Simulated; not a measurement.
# PLiS4Zn, r2SCAN: a self-consistent calculation at fixed positions

Program: an electronic-structure code (development build), plane waves with its own PAW datasets. The cell is a known structure type with other elements put in, at an estimated volume, with no exact symmetry. It was generated, and needn't be a real material.

## Input

Lengths are in Å, energies in eV and positions fractional. Keys for the starting density, mixing and convergence are left out.

```yaml
crystal:
  lattice:
    - [-0.00712929, 5.60537228, 0.00875565]
    - [5.61584398, -0.00712929, -0.00260896]
    - [2.80638332, 2.79232107, -4.35582654]
  atoms:
    - { symbol: P, position: [0.733831, 0.253556, 0.469464] }
    - { symbol: Li, position: [0.527374, 0.510749, 0.971528] }
    - { symbol: S, position: [0.4161, 0.9506, 0.725972] }
    - { symbol: S, position: [0.103878, 0.146176, 0.232897] }
    - { symbol: S, position: [0.865961, 0.332741, 0.755591] }
    - { symbol: S, position: [0.649868, 0.575761, 0.255604] }
    - { symbol: Zn, position: [0.009213, 0.009054, 0.993943] }
kpoints:
  mp_grid: { grid: [4, 4, 4], shift: [0.5, 0.0, 0.5] }
magnetization:
  spin_polarized: false
scf:
  occupations: { method: fermi_dirac, width: 0.0911 }
  lower_state_search: "off"
hamiltonian:
  pseudopotentials: { kind: paw }
  xc: r2scan
basis:
  ecutwfc: 500
```

## Result

- Free energy: -7916.8738 eV per cell, -1130.9820 eV per atom (its zero depends on the PAW datasets)
- Energy extrapolated to zero smearing: -7916.8738 eV per cell
- Valence electrons: 44
- k-points at the start of the run: 32
- Spin: not polarised

Electrons near each atom are the smooth valence density's integral over a sphere (radii in Å: P 1.39, Li 1.40, S 1.32, Zn 1.40). The spheres may overlap, only waves up to 11 Å⁻¹ are summed, and the values aren't ionic charges.

| Atom | Electrons |
|---|---|
| P 1 | 5.87 |
| Li 2 | 3.10 |
| S 3 | 5.85 |
| S 4 | 5.50 |
| S 5 | 5.44 |
| S 6 | 5.74 |
| Zn 7 | 11.87 |

Long-wave Fourier components of the smooth valence density, as the integral over the cell of the density times exp(-iG·r), in electrons:

| h k l | d, Å | Re | Im |
|---|---|---|---|
| 0 1 1 | 4.723 | 8.02 | 4.88 |
| 1 0 0 | 4.721 | 7.56 | 4.81 |
| 0 1 0 | 4.719 | 8.42 | -7.49 |
| 1 0 1 | 4.708 | 9.54 | -4.73 |
| 0 0 1 | 4.359 | 8.92 | 0.27 |
| 1 -1 0 | 3.972 | 8.67 | -1.30 |
| 1 1 1 | 3.962 | 8.42 | -3.44 |
| 1 -1 -1 | 2.940 | 12.6 | 9.04 |
| 1 1 0 | 2.934 | 11.0 | -10.5 |
| 1 -1 1 | 2.932 | 11.6 | -8.45 |
| 1 1 2 | 2.930 | 11.2 | 10.4 |
| 0 2 1 | 2.808 | 3.41 | -0.72 |
| 2 0 1 | 2.803 | 2.27 | 0.29 |
| 1 0 -1 | 2.583 | 6.53 | -0.26 |

This state isn't known to be the ground state.
